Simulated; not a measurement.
# O5Li5Au, PBE: a self-consistent calculation at fixed positions

Program: an electronic-structure code (development build), plane waves with its own PAW datasets. The cell is a known structure type with other elements put in, at an estimated volume. It was generated, and needn't be a real material.

## Input

Lengths are in Å, energies in eV and positions fractional. Keys for the starting density, mixing and convergence are left out.

```yaml
crystal:
  lattice:
    - [0.0, 4.029951, 0.0]
    - [4.840216, -2.014975, 0.0]
    - [1.92573, 0.0, -5.441094]
  atoms:
    - { symbol: O, position: [0.501, 0.002, 0.929] }
    - { symbol: O, position: [0.833, 0.666, 0.307] }
    - { symbol: Li, position: [0.287, 0.574, 0.337] }
    - { symbol: Au, position: [0.0, 0.0, 0.0] }
    - { symbol: Li, position: [0.717, 0.434, 0.655] }
    - { symbol: O, position: [0.154, 0.308, 0.664] }
    - { symbol: Li, position: [0.989, 0.978, 0.457] }
    - { symbol: Li, position: [0.67, 0.34, 0.148] }
    - { symbol: O, position: [0.849, 0.698, 0.809] }
    - { symbol: O, position: [0.139, 0.278, 0.162] }
    - { symbol: Li, position: [0.293, 0.586, 0.862] }
kpoints:
  mp_grid: { grid: [5, 4, 4], shift: [0.5, 0.0, 0.0] }
magnetization:
  spin_polarized: false
scf:
  occupations: { method: cold, width: 0.0113 }
  lower_state_search: "off"
hamiltonian:
  pseudopotentials: { kind: paw }
  xc: pbe
basis:
  ecutwfc: 420
```

## Result

- Free energy: -17011.2302 eV per cell, -1546.4755 eV per atom (its zero depends on the PAW datasets)
- Energy extrapolated to zero smearing: -17011.2302 eV per cell
- Valence electrons: 64
- k-points at the start of the run: 42
- Spin: not polarised

Electrons near each atom are the smooth valence density's integral over a sphere (radii in Å: O 0.95, Li 1.40, Au 1.40). The spheres may overlap, only waves up to 11 Å⁻¹ are summed, and the values aren't ionic charges.

| Atom | Electrons |
|---|---|
| O 1 | 5.59 |
| O 2 | 5.71 |
| Li 3 | 3.50 |
| Au 4 | 18.55 |
| Li 5 | 3.93 |
| O 6 | 5.66 |
| Li 7 | 3.68 |
| Li 8 | 3.33 |
| O 9 | 5.65 |
| O 10 | 5.80 |
| Li 11 | 3.75 |

Long-wave Fourier components of the smooth valence density, as its integral over the cell times exp(-iG·r), in electrons:

| h k l | d, Å | Re | Im |
|---|---|---|---|
| 0 0 1 | 5.441 | 19.1 | 1.74 |
| 0 1 0 | 4.563 | 7.60 | -0.96 |
| 0 1 1 | 4.267 | 16.8 | 0.57 |
| 1 -1 0 | 3.687 | 19.6 | -0.48 |
| 1 0 0 | 3.687 | 19.6 | 0.48 |
| 1 0 1 | 3.263 | 6.09 | -2.50 |
| 1 -1 -1 | 3.263 | 6.09 | 2.50 |
| 0 1 -1 | 3.033 | 15.7 | -1.69 |
| 1 0 -1 | 2.877 | 5.04 | 1.68 |
| 1 -1 1 | 2.877 | 5.04 | -1.68 |
| 0 1 2 | 2.780 | 3.99 | 1.63 |
| 0 0 2 | 2.720 | 2.04 | 2.12 |
| 1 1 1 | 2.476 | 4.60 | -2.46 |
| 1 -2 -1 | 2.476 | 4.60 | 2.46 |

This state isn't known to be the ground state.
